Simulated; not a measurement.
# Mg4Ag4Yb4, PBE: a self-consistent calculation at fixed positions

Program: an electronic-structure code (development build), plane waves with its own PAW datasets. The cell is a known structure type with other elements put in, then strained and with its atoms displaced. It was generated, and needn't be a real material.

## Input

Lengths are in Å, energies in eV and positions fractional. Keys for the starting density, mixing and convergence are left out.

```yaml
crystal:
  lattice:
    - [7.50728, 0.055723, -0.165309]
    - [0.033516, 4.508851, -0.006477]
    - [-0.176828, -0.011519, 7.709399]
  atoms:
    - { symbol: Mg, position: [0.641782, 0.240447, 0.070564] }
    - { symbol: Mg, position: [0.853305, 0.742876, 0.560036] }
    - { symbol: Mg, position: [0.14899, 0.243891, 0.433493] }
    - { symbol: Mg, position: [0.363797, 0.75096, 0.931091] }
    - { symbol: Ag, position: [0.268486, 0.267581, 0.100233] }
    - { symbol: Ag, position: [0.219403, 0.729956, 0.603902] }
    - { symbol: Ag, position: [0.775606, 0.24813, 0.390196] }
    - { symbol: Ag, position: [0.733083, 0.747705, 0.902] }
    - { symbol: Yb, position: [0.512908, 0.244701, 0.689217] }
    - { symbol: Yb, position: [0.989404, 0.738083, 0.186887] }
    - { symbol: Yb, position: [0.016663, 0.246101, 0.800933] }
    - { symbol: Yb, position: [0.468894, 0.743031, 0.307809] }
kpoints:
  mp_grid: { grid: [3, 4, 3], shift: [0.0, 0.5, 0.0] }
magnetization:
  spin_polarized: false
scf:
  occupations: { method: fermi_dirac }
  lower_state_search: "off"
hamiltonian:
  pseudopotentials: { kind: paw }
  xc: pbe
basis:
  ecutwfc: 420
```

## Result

- Free energy: -93239.7920 eV per cell, -7769.9827 eV per atom (its zero depends on the PAW datasets)
- Energy extrapolated to zero smearing: -93239.5352 eV per cell
- Valence electrons: 212
- k-points at the start of the run: 18
- Spin: not polarised

Electrons near each atom are the smooth valence density's integral over a sphere (radii in Å: Mg 1.40, Ag 1.40, Yb 1.40). The spheres may overlap, only waves up to 11 Å⁻¹ are summed, and the values aren't ionic charges.

| Atom | Electrons |
|---|---|
| Mg 1 | 9.15 |
| Mg 2 | 9.14 |
| Mg 3 | 9.17 |
| Mg 4 | 9.15 |
| Ag 5 | 18.23 |
| Ag 6 | 18.25 |
| Ag 7 | 18.22 |
| Ag 8 | 18.21 |
| Yb 9 | 22.04 |
| Yb 10 | 22.05 |
| Yb 11 | 22.05 |
| Yb 12 | 22.04 |

Long-wave Fourier components of the smooth valence density, as its integral over the cell times exp(-iG·r), in electrons:

| h k l | d, Å | Re | Im |
|---|---|---|---|
| 0 0 1 | 7.704 | 0.14 | -0.71 |
| 1 0 0 | 7.501 | 1.81 | -3.13 |
| 1 0 -1 | 5.499 | 2.84 | 0.76 |
| 1 0 1 | 5.258 | 1.50 | 1.70 |
| 0 1 0 | 4.508 | -4.47 | -0.07 |
| 0 1 -1 | 3.895 | -21.4 | -0.70 |
| 1 1 0 | 3.890 | -0.15 | 4.03 |
| 0 1 1 | 3.887 | 21.5 | 3.77 |
| 0 0 2 | 3.852 | -18.3 | -2.20 |
| 1 -1 0 | 3.839 | -2.32 | 2.52 |
| 2 0 0 | 3.751 | 8.81 | 2.25 |
| 1 1 -1 | 3.508 | -25.3 | 3.27 |
| 1 0 -2 | 3.491 | 29.6 | 3.47 |
| 1 -1 -1 | 3.465 | 23.9 | -2.86 |

This state isn't known to be the ground state.
